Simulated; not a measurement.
# O2Li, revPBE0: a self-consistent calculation at fixed positions

Program: an electronic-structure code (development build), plane waves with its own PAW datasets. The system is an isolated atom, molecule or cluster in a periodic box.

## Input

Lengths are in Å, energies in eV and positions fractional. Keys for the starting density, mixing and convergence are left out.

```yaml
crystal:
  lattice:
    - [13.273079, 0.0, 0.0]
    - [0.0, 13.273079, 0.0]
    - [0.0, 0.0, 13.273079]
  atoms:
    - { symbol: O, position: [0.5, 0.5, 0.5] }
    - { symbol: Li, position: [0.60010381, 0.557794832, 0.560101678] }
    - { symbol: O, position: [0.60010381, 0.442205168, 0.620203356] }
kpoints:
  mp_grid: { grid: [1, 1, 1], shift: [0, 0, 0] }
magnetization:
  spin_polarized: true
scf:
  occupations: { method: fermi_dirac }
hamiltonian:
  pseudopotentials: { kind: paw }
  xc: revpbe0
basis:
  ecutwfc: 420
```

## Result

- Free energy: -1334.8313 eV per cell, -444.9438 eV per atom (its zero depends on the PAW datasets)
- Energy extrapolated to zero smearing: -1334.8313 eV per cell
- Valence electrons: 15
- k-points at the start of the run: 1
- Spin: collinear
- Total spin moment of the cell: about 3.0 μB

Electrons near each atom are the smooth valence density's integral over a sphere (radii in Å: O 0.95, Li 1.40). The spheres may overlap, only waves up to 11 Å⁻¹ are summed, and the values aren't ionic charges. The spin moments are the program's own, from other spheres that don't overlap.

| Atom | Electrons | Spin moment, μB |
|---|---|---|
| O 1 | 5.26 | 1.15 |
| Li 2 | 3.98 | -0.01 |
| O 3 | 5.26 | 1.15 |

Long-wave Fourier components of the smooth valence density, as its integral over the cell times exp(-iG·r), in electrons:

| h k l | d, Å | Re | Im |
|---|---|---|---|
| 0 0 1 | 13.273 | -12.9 | 5.10 |
| 0 1 0 | 13.273 | -14.2 | -1.42 |
| 1 0 0 | 13.273 | -13.1 | 4.98 |
| 0 1 1 | 9.386 | 13.4 | -3.83 |
| 0 1 -1 | 9.386 | 11.0 | 5.52 |
| 1 0 1 | 9.386 | 8.40 | -7.84 |
| 1 0 -1 | 9.386 | 14.3 | 0.22 |
| 1 1 0 | 9.386 | 13.2 | -3.47 |
| 1 -1 0 | 9.386 | 11.6 | -5.70 |
| 1 1 1 | 7.663 | -9.53 | 7.24 |
| 1 1 -1 | 7.663 | -13.1 | -1.54 |
| 1 -1 1 | 7.663 | -6.65 | 7.17 |
| 1 -1 -1 | 7.663 | -14.0 | 1.17 |
| 0 0 2 | 6.636 | 7.79 | -7.34 |

This state isn't known to be the ground state.
